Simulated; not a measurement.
# F6AuZn, a composed functional: a self-consistent calculation at fixed positions

Program: an electronic-structure code (development build), plane waves with its own PAW datasets. The cell is a known structure type with other elements put in, at an estimated volume, with no exact symmetry. It was generated, and needn't be a real material.

## Input

Lengths are in Å, energies in eV and positions fractional. Keys for the starting density, mixing and convergence are left out.

```yaml
crystal:
  lattice:
    - [2.40241444, 4.35097997, 0.01119524]
    - [-2.36571577, 4.32979234, 0.04849286]
    - [-0.04661656, -2.86182174, 4.46115941]
  atoms:
    - { symbol: F, position: [0.276891, 0.587062, 0.757398] }
    - { symbol: F, position: [0.902383, 0.232597, 0.763606] }
    - { symbol: F, position: [0.580869, 0.879585, 0.746626] }
    - { symbol: F, position: [0.723685, 0.435547, 0.252672] }
    - { symbol: F, position: [0.105691, 0.761616, 0.220125] }
    - { symbol: F, position: [0.427445, 0.056775, 0.200413] }
    - { symbol: Au, position: [0.978019, 0.055433, 0.050387] }
    - { symbol: Zn, position: [0.52655, 0.495926, 0.545582] }
kpoints:
  mp_grid: { grid: [5, 5, 4], shift: [0.5, 0.0, 0.0] }
magnetization:
  spin_polarized: false
scf:
  occupations: { method: gaussian, width: 0.0306 }
  lower_state_search: "off"
hamiltonian:
  pseudopotentials: { kind: paw }
  xc:
    exchange: { pbe: { weight: 1.0, kappa: 0.627, mu: 0.1944 } }
    correlation: { pbe: { weight: 1.0, beta: 0.0441 } }
total_charge: -2
basis:
  ecutwfc: 420
```

## Result

- Free energy: -21249.2988 eV per cell, -2656.1624 eV per atom (its zero depends on the PAW datasets)
- Energy extrapolated to zero smearing: -21249.2976 eV per cell
- Valence electrons: 75
- k-points at the start of the run: 51
- Spin: not polarised

Electrons near each atom are the smooth valence density's integral over a sphere (radii in Å: F 0.96, Au 1.40, Zn 1.40). The spheres may overlap, only waves up to 11 Å⁻¹ are summed, and the values aren't ionic charges.

| Atom | Electrons |
|---|---|
| F 1 | 6.80 |
| F 2 | 6.90 |
| F 3 | 6.83 |
| F 4 | 6.95 |
| F 5 | 6.97 |
| F 6 | 6.81 |
| Au 7 | 19.59 |
| Zn 8 | 12.80 |

Long-wave Fourier components of the smooth valence density, as its integral over the cell times exp(-iG·r), in electrons:

| h k l | d, Å | Re | Im |
|---|---|---|---|
| 0 0 1 | 4.480 | 8.45 | -1.46 |
| 1 1 -1 | 4.113 | 4.16 | 0.17 |
| 0 1 0 | 4.000 | 4.35 | -2.16 |
| 1 0 0 | 3.996 | 1.41 | 3.53 |
| 1 1 0 | 3.669 | 25.5 | -6.68 |
| 1 0 -1 | 3.569 | 21.3 | 5.18 |
| 0 1 -1 | 3.507 | 23.2 | 2.78 |
| 0 1 1 | 2.641 | 17.3 | -8.72 |
| 1 1 -2 | 2.639 | 11.7 | 7.06 |
| 1 0 1 | 2.614 | 16.3 | -6.50 |
| 2 1 -1 | 2.483 | 6.83 | 2.56 |
| 1 2 -1 | 2.464 | -2.08 | -1.64 |
| 1 -1 0 | 2.384 | 3.04 | 4.05 |
| 1 1 1 | 2.300 | 0.76 | -0.47 |

This state isn't known to be the ground state.
